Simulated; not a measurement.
# Cl6HfTe4, a composed functional: a self-consistent calculation at fixed positions

Program: an electronic-structure code (development build), plane waves with its own PAW datasets. The cell is strained, with displaced atoms. It was generated, and needn't be a real material.

## Input

Lengths are in Å, energies in eV and positions fractional. Keys for the starting density, mixing and convergence are left out.

```yaml
crystal:
  lattice:
    - [6.77777, -0.003764, 0.008128]
    - [0.622804, 6.806279, -0.004429]
    - [1.953247, 2.00545, 7.375696]
  atoms:
    - { symbol: Cl, position: [0.147545, 0.636836, 0.109351] }
    - { symbol: Cl, position: [0.870403, 0.346719, 0.906401] }
    - { symbol: Hf, position: [0.984431, 0.999006, 0.9916] }
    - { symbol: Cl, position: [0.213244, 0.024613, 0.687442] }
    - { symbol: Cl, position: [0.784296, 0.965299, 0.297331] }
    - { symbol: Cl, position: [0.280587, 0.128917, 0.075671] }
    - { symbol: Cl, position: [0.735674, 0.864116, 0.923722] }
    - { symbol: Te, position: [0.527806, 0.42752, 0.280176] }
    - { symbol: Te, position: [0.499287, 0.57981, 0.715914] }
    - { symbol: Te, position: [0.262489, 0.684378, 0.455771] }
    - { symbol: Te, position: [0.711876, 0.323432, 0.551052] }
kpoints:
  mp_grid: { grid: [3, 3, 3], shift: [0.5, 0.0, 0.0] }
magnetization:
  spin_polarized: false
scf:
  occupations: { method: cold, width: 0.035 }
  lower_state_search: "off"
hamiltonian:
  pseudopotentials: { kind: paw }
  xc: { exchange: { rpw86: 0.49, slater: 0.51 }, correlation: lda }
basis:
  ecutwfc: 420
```

## Result

- Free energy: -49976.1167 eV per cell, -4543.2833 eV per atom (its zero depends on the PAW datasets)
- Energy extrapolated to zero smearing: -49976.1167 eV per cell
- Valence electrons: 132
- k-points at the start of the run: 14
- Spin: not polarised

Electrons near each atom are the smooth valence density's integral over a sphere (radii in Å: Cl 1.28, Hf 1.40, Te 1.40). The spheres may overlap, only waves up to 11 Å⁻¹ are summed, and the values aren't ionic charges.

| Atom | Electrons |
|---|---|
| Cl 1 | 6.19 |
| Cl 2 | 6.26 |
| Hf 3 | 24.07 |
| Cl 4 | 6.23 |
| Cl 5 | 6.25 |
| Cl 6 | 6.20 |
| Cl 7 | 6.33 |
| Te 8 | 14.00 |
| Te 9 | 14.02 |
| Te 10 | 13.92 |
| Te 11 | 14.09 |

Long-wave Fourier components of the smooth valence density, as its integral over the cell times exp(-iG·r), in electrons:

| h k l | d, Å | Re | Im |
|---|---|---|---|
| 0 0 1 | 7.375 | 7.75 | 1.01 |
| 0 1 0 | 6.569 | -0.34 | 1.11 |
| 1 0 0 | 6.563 | 0.02 | 3.80 |
| 0 1 1 | 5.703 | 34.2 | 0.44 |
| 1 0 1 | 5.595 | 30.0 | 3.30 |
| 1 1 1 | 4.811 | 12.1 | 3.02 |
| 1 1 0 | 4.699 | 61.4 | 1.31 |
| 1 -1 0 | 4.589 | 22.1 | -0.94 |
| 1 0 -1 | 4.417 | 37.4 | 1.84 |
| 0 1 -1 | 4.370 | 33.8 | -2.21 |
| 1 -1 -1 | 3.931 | 33.8 | 2.39 |
| 1 -1 1 | 3.862 | 26.4 | 6.63 |
| 0 0 2 | 3.687 | 18.2 | -0.17 |
| 0 1 2 | 3.649 | 17.6 | 2.12 |

This state isn't known to be the ground state.
